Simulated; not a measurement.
# Be18O18, PBE +U: a self-consistent calculation at fixed positions

Program: an electronic-structure code (development build), plane waves with its own PAW datasets. The cell is a crystal's, with a point defect. It was generated, and needn't be a real material.

## Input

Lengths are in Å, energies in eV and positions fractional. Keys for the starting density, mixing and convergence are left out.

```yaml
crystal:
  lattice:
    - [8.19131291, 0.0, 0.0]
    - [-4.09565645, 7.09388507, 0.0]
    - [0.0, 0.0, 4.40965678]
  atoms:
    - { symbol: Be, position: [0.111111111, 0.888888889, 0.0] }
    - { symbol: Be, position: [0.111111111, 0.222222222, 0.0] }
    - { symbol: Be, position: [0.120583568, 0.560291784, 0.005157753] }
    - { symbol: Be, position: [0.444444444, 0.888888889, 0.0] }
    - { symbol: Be, position: [0.444444444, 0.222222222, 0.0] }
    - { symbol: Be, position: [0.444444444, 0.555555556, 0.0] }
    - { symbol: Be, position: [0.777777778, 0.888888889, 0.0] }
    - { symbol: Be, position: [0.773041549, 0.212749765, 0.005157753] }
    - { symbol: Be, position: [0.773041549, 0.560291784, 0.005157753] }
    - { symbol: Be, position: [0.222222222, 0.777777778, 0.5] }
    - { symbol: Be, position: [0.222222222, 0.111111111, 0.5] }
    - { symbol: Be, position: [0.222222222, 0.444444444, 0.5] }
    - { symbol: Be, position: [0.555555556, 0.777777778, 0.5] }
    - { symbol: Be, position: [0.555555556, 0.111111111, 0.5] }
    - { symbol: Be, position: [0.555555556, 0.444444444, 0.5] }
    - { symbol: Be, position: [0.888888889, 0.777777778, 0.5] }
    - { symbol: Be, position: [0.888888889, 0.111111111, 0.5] }
    - { symbol: Be, position: [0.888888889, 0.444444444, 0.483912301] }
    - { symbol: O, position: [0.111111111, 0.888888889, 0.379] }
    - { symbol: O, position: [0.111111111, 0.222222222, 0.379] }
    - { symbol: O, position: [0.111111111, 0.555555556, 0.379] }
    - { symbol: O, position: [0.444444444, 0.888888889, 0.379] }
    - { symbol: O, position: [0.444444444, 0.222222222, 0.379] }
    - { symbol: O, position: [0.444444444, 0.555555556, 0.379] }
    - { symbol: O, position: [0.777777778, 0.888888889, 0.379] }
    - { symbol: O, position: [0.777777778, 0.222222222, 0.379] }
    - { symbol: O, position: [0.777777778, 0.555555556, 0.379] }
    - { symbol: O, position: [0.222222222, 0.777777778, 0.879] }
    - { symbol: O, position: [0.222222222, 0.111111111, 0.879] }
    - { symbol: O, position: [0.222222222, 0.444444444, 0.879] }
    - { symbol: O, position: [0.555555556, 0.777777778, 0.879] }
    - { symbol: O, position: [0.555555556, 0.111111111, 0.879] }
    - { symbol: O, position: [0.555555556, 0.444444444, 0.879] }
    - { symbol: O, position: [0.888888889, 0.777777778, 0.879] }
    - { symbol: O, position: [0.888888889, 0.111111111, 0.879] }
    - { symbol: O, position: [0.888888889, 0.444444444, 0.879], spin: 1.0 }
kpoints:
  mp_grid: { grid: [3, 3, 4], shift: [0.0, 0.0, 0.5] }
magnetization:
  spin_polarized: true
scf:
  occupations: { method: fermi_dirac, width: 0.0113 }
hamiltonian:
  pseudopotentials: { kind: paw }
  xc: pbe
  hubbard:
    projectors: all-electron-ortho-atomic
    sites: [{ species: O, l: p, u_eff: 8.58 }]
basis:
  ecutwfc: 420
total_charge: 1
```

## Result

- Free energy: -11910.0416 eV per cell, -330.8345 eV per atom (its zero depends on the PAW datasets)
- Energy extrapolated to zero smearing: -11910.0416 eV per cell
- Valence electrons: 143
- k-points at the start of the run: 18 (the crystal's symmetry wasn't imposed)
- Spin: collinear
- Total spin moment of the cell: about 1.0 μB

Electrons near each atom are the smooth valence density's integral over a sphere (radii in Å: Be 1.31, O 0.95). The spheres may overlap, only waves up to 11 Å⁻¹ are summed, and the values aren't ionic charges. The spin moments are the program's own, from other spheres that don't overlap.

| Atom | Electrons | Spin moment, μB |
|---|---|---|
| Be 1 | 4.12 | 0.00 |
| Be 2 | 4.12 | 0.00 |
| Be 3 | 4.09 | 0.00 |
| Be 4 | 4.11 | 0.00 |
| Be 5 | 4.12 | 0.00 |
| Be 6 | 4.12 | 0.00 |
| Be 7 | 4.11 | 0.00 |
| Be 8 | 4.04 | 0.01 |
| Be 9 | 4.09 | 0.00 |
| Be 10 | 4.12 | 0.00 |
| Be 11 | 4.11 | 0.00 |
| Be 12 | 4.12 | 0.00 |
| Be 13 | 4.12 | 0.00 |
| Be 14 | 4.12 | 0.00 |
| Be 15 | 4.12 | 0.00 |
| Be 16 | 4.12 | 0.00 |
| Be 17 | 4.12 | 0.00 |
| Be 18 | 4.11 | 0.00 |
| O 19 | 5.99 | 0.00 |
| O 20 | 5.99 | 0.00 |
| O 21 | 6.00 | 0.01 |
| O 22 | 5.99 | 0.00 |
| O 23 | 5.99 | 0.00 |
| O 24 | 5.99 | 0.00 |
| O 25 | 5.99 | 0.00 |
| O 26 | 6.00 | 0.01 |
| O 27 | 6.00 | 0.01 |
| O 28 | 5.99 | 0.01 |
| O 29 | 5.99 | 0.00 |
| O 30 | 6.00 | 0.00 |
| O 31 | 5.99 | 0.00 |
| O 32 | 5.99 | 0.01 |
| O 33 | 6.00 | 0.00 |
| O 34 | 5.99 | 0.01 |
| O 35 | 5.99 | 0.01 |
| O 36 | 5.62 | 0.68 |

Long-wave Fourier components of the smooth valence density, as its integral over the cell times exp(-iG·r), in electrons:

| h k l | d, Å | Re | Im |
|---|---|---|---|
| 1 0 0 | 7.094 | -0.40 | -0.30 |
| 0 1 0 | 7.094 | 0.40 | 0.19 |
| 1 -1 0 | 7.094 | 0.46 | 0.20 |
| 0 0 1 | 4.410 | -0.32 | -0.48 |
| 1 1 0 | 4.096 | 0.20 | 0.36 |
| 2 -1 0 | 4.096 | 0.25 | 0.43 |
| 1 -2 0 | 4.096 | -0.42 | 0.01 |
| 1 0 1 | 3.745 | -0.05 | -0.46 |
| 1 0 -1 | 3.745 | -0.53 | 0.09 |
| 0 1 1 | 3.745 | 0.14 | 0.41 |
| 0 1 -1 | 3.745 | 0.42 | -0.19 |
| 1 -1 1 | 3.745 | 0.19 | 0.51 |
| 1 -1 -1 | 3.745 | 0.42 | -0.18 |
| 2 0 0 | 3.547 | -0.10 | -0.51 |

This state isn't known to be the ground state.
